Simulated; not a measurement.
# Sn2IIr2Ag, r2SCAN: a self-consistent calculation at fixed positions

Program: an electronic-structure code (development build), plane waves with its own PAW datasets. The cell is a crystal's, with a point defect. It was generated, and needn't be a real material.

## Input

Lengths are in Å, energies in eV and positions fractional. Keys for the starting density, mixing and convergence are left out.

```yaml
crystal:
  lattice:
    - [-0.010749, 5.03305, 0.007103]
    - [5.046941, -0.010749, 0.006374]
    - [2.510784, 2.503002, -5.765027]
  atoms:
    - { symbol: Sn, position: [0.371748, 0.418671, 0.229454] }
    - { symbol: Sn, position: [0.635819, 0.591064, 0.780855] }
    - { symbol: I, position: [0.992504, 0.994957, 0.017671] }
    - { symbol: Ir, position: [0.746604, 0.209323, 0.488194] }
    - { symbol: Ir, position: [0.256468, 0.755621, 0.513873] }
    - { symbol: Ag, position: [0.501071, 0.003613, 0.045353] }
kpoints:
  mp_grid: { grid: [4, 4, 3], shift: [0.5, 0.5, 0.0] }
magnetization:
  spin_polarized: false
scf:
  occupations: { method: fermi_dirac }
  lower_state_search: "off"
hamiltonian:
  pseudopotentials: { kind: paw }
  xc: r2scan
basis:
  ecutwfc: 500
```

## Result

- Free energy: -51100.7667 eV per cell, -8516.7945 eV per atom (its zero depends on the PAW datasets)
- Energy extrapolated to zero smearing: -51100.7113 eV per cell
- Valence electrons: 98
- k-points at the start of the run: 24
- Spin: not polarised

Electrons near each atom are the smooth valence density's integral over a sphere (radii in Å: Sn 1.40, I 1.40, Ir 1.40, Ag 1.40). The spheres may overlap, only waves up to 11 Å⁻¹ are summed, and the values aren't ionic charges.

| Atom | Electrons |
|---|---|
| Sn 1 | 12.29 |
| Sn 2 | 12.24 |
| I 3 | 15.22 |
| Ir 4 | 15.55 |
| Ir 5 | 15.61 |
| Ag 6 | 18.46 |

Long-wave Fourier components of the smooth valence density, as its integral over the cell times exp(-iG·r), in electrons:

| h k l | d, Å | Re | Im |
|---|---|---|---|
| 0 0 1 | 5.772 | 5.03 | -6.24 |
| 0 1 0 | 4.629 | 14.5 | 1.04 |
| 0 1 1 | 4.620 | 8.42 | -5.57 |
| 1 0 0 | 4.618 | -17.7 | 1.08 |
| 1 0 1 | 4.609 | -16.7 | 4.64 |
| 1 -1 0 | 3.571 | -7.51 | 2.82 |
| 1 1 1 | 3.556 | -5.60 | 0.27 |
| 0 1 -1 | 3.064 | 27.3 | 4.60 |
| 1 0 -1 | 3.061 | 7.08 | -1.79 |
| 0 1 2 | 3.056 | 37.4 | -9.48 |
| 1 0 2 | 3.053 | 2.23 | 4.68 |
| 1 -1 -1 | 3.037 | 15.6 | -4.82 |
| 1 -1 1 | 3.037 | 25.0 | -0.29 |
| 1 1 0 | 3.033 | 20.4 | 3.00 |

This state isn't known to be the ground state.
